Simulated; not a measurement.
# S2, a composed functional: a self-consistent calculation at fixed positions

Program: an electronic-structure code (development build), plane waves with its own PAW datasets. The system is an isolated atom, molecule or cluster in a periodic box.

## Input

Lengths are in Å, energies in eV and positions fractional. Keys for the starting density, mixing and convergence are left out.

```yaml
crystal:
  lattice:
    - [10.626369, 0.0, 0.0]
    - [0.0, 10.569181, 0.0]
    - [0.0, 0.0, 9.034255]
  atoms:
    - { symbol: S, position: [0.647772, 0.377805, 0.662078] }
    - { symbol: S, position: [0.732463, 0.52417, 0.665839] }
kpoints:
  mp_grid: { grid: [1, 1, 1], shift: [0.0, 0.0, 0.0] }
magnetization:
  spin_polarized: false
scf:
  occupations: { method: cold, width: 0.0189 }
  lower_state_search: "off"
hamiltonian:
  pseudopotentials: { kind: paw }
  xc: { exchange: r2scan, correlation: pbe }
basis:
  ecutwfc: 500
```

## Result

- Free energy: -1809.3905 eV per cell, -904.6953 eV per atom (its zero depends on the PAW datasets)
- Energy extrapolated to zero smearing: -1809.3864 eV per cell
- Valence electrons: 12
- k-points at the start of the run: 1
- Spin: not polarised

Electrons near each atom are the smooth valence density's integral over a sphere (radii in Å: S 1.32). The spheres may overlap, only waves up to 11 Å⁻¹ are summed, and the values aren't ionic charges.

| Atom | Electrons |
|---|---|
| S 1 | 5.59 |
| S 2 | 5.59 |

Long-wave Fourier components of the smooth valence density, as its integral over the cell times exp(-iG·r), in electrons:

| h k l | d, Å | Re | Im |
|---|---|---|---|
| 1 0 0 | 10.626 | -3.97 | 10.0 |
| 0 1 0 | 10.569 | -9.56 | -3.04 |
| 0 0 1 | 9.034 | -5.60 | 9.32 |
| 1 1 0 | 7.494 | 4.95 | -6.06 |
| 1 -1 0 | 7.494 | 0.70 | -10.2 |
| 1 0 1 | 6.883 | -5.94 | -7.75 |
| 1 0 -1 | 6.883 | 9.69 | -1.61 |
| 0 1 1 | 6.867 | 6.79 | -5.98 |
| 0 1 -1 | 6.867 | 2.11 | 8.91 |
| 1 1 1 | 5.768 | 2.39 | 6.62 |
| 1 1 -1 | 5.768 | -7.11 | -1.03 |
| 1 -1 1 | 5.768 | 7.62 | 5.32 |
| 1 -1 -1 | 5.768 | -8.24 | 4.21 |
| 2 0 0 | 5.313 | -5.72 | -5.36 |

This state isn't known to be the ground state.
